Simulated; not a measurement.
# LuTl3, PBE: a self-consistent calculation at fixed positions

Program: an electronic-structure code (development build), plane waves with its own PAW datasets. The cell is strained, with displaced atoms. It was generated, and needn't be a real material.

## Input

Lengths are in Å, energies in eV and positions fractional. Keys for the starting density, mixing and convergence are left out.

```yaml
crystal:
  lattice:
    - [4.708581, -0.01562, -0.003489]
    - [-0.01562, 4.745325, 0.020891]
    - [-0.003489, 0.020891, 4.525228]
  atoms:
    - { symbol: Lu, position: [0.98166, 0.977096, 0.973958] }
    - { symbol: Tl, position: [0.073089, 0.45898, 0.523257] }
    - { symbol: Tl, position: [0.52672, 0.941376, 0.614392] }
    - { symbol: Tl, position: [0.505363, 0.448029, 0.946074] }
kpoints:
  mp_grid: { grid: [4, 4, 4], shift: [0.5, 0.0, 0.0] }
magnetization:
  spin_polarized: false
scf:
  occupations: { method: fermi_dirac }
  lower_state_search: "off"
hamiltonian:
  pseudopotentials: { kind: paw }
  xc: pbe
basis:
  ecutwfc: 420
```

## Result

- Free energy: -49063.6752 eV per cell, -12265.9188 eV per atom (its zero depends on the PAW datasets)
- Energy extrapolated to zero smearing: -49063.6387 eV per cell
- Valence electrons: 64
- k-points at the start of the run: 32
- Spin: not polarised

Electrons near each atom are the smooth valence density's integral over a sphere (radii in Å: Lu 1.40, Tl 1.40). The spheres may overlap, only waves up to 11 Å⁻¹ are summed, and the values aren't ionic charges.

| Atom | Electrons |
|---|---|
| Lu 1 | 22.88 |
| Tl 2 | 11.41 |
| Tl 3 | 11.53 |
| Tl 4 | 11.47 |

Long-wave Fourier components of the smooth valence density, as its integral over the cell times exp(-iG·r), in electrons:

| h k l | d, Å | Re | Im |
|---|---|---|---|
| 0 1 0 | 4.745 | 11.1 | 0.86 |
| 1 0 0 | 4.708 | 10.1 | 0.06 |
| 0 0 1 | 4.525 | 12.6 | 14.3 |
| 1 -1 0 | 3.353 | 12.9 | 5.81 |
| 1 1 0 | 3.331 | 9.79 | 6.86 |
| 0 1 1 | 3.290 | 11.6 | 4.28 |
| 1 0 -1 | 3.265 | 10.1 | 8.07 |
| 1 0 1 | 3.260 | 8.54 | 1.20 |
| 0 1 -1 | 3.260 | 13.8 | -4.06 |
| 1 -1 -1 | 2.704 | 31.5 | -9.19 |
| 1 1 1 | 2.689 | 30.3 | 5.08 |
| 1 -1 1 | 2.685 | 27.6 | -8.26 |
| 1 1 -1 | 2.676 | 31.5 | 5.67 |
| 0 2 0 | 2.373 | 26.2 | 13.2 |

This state isn't known to be the ground state.
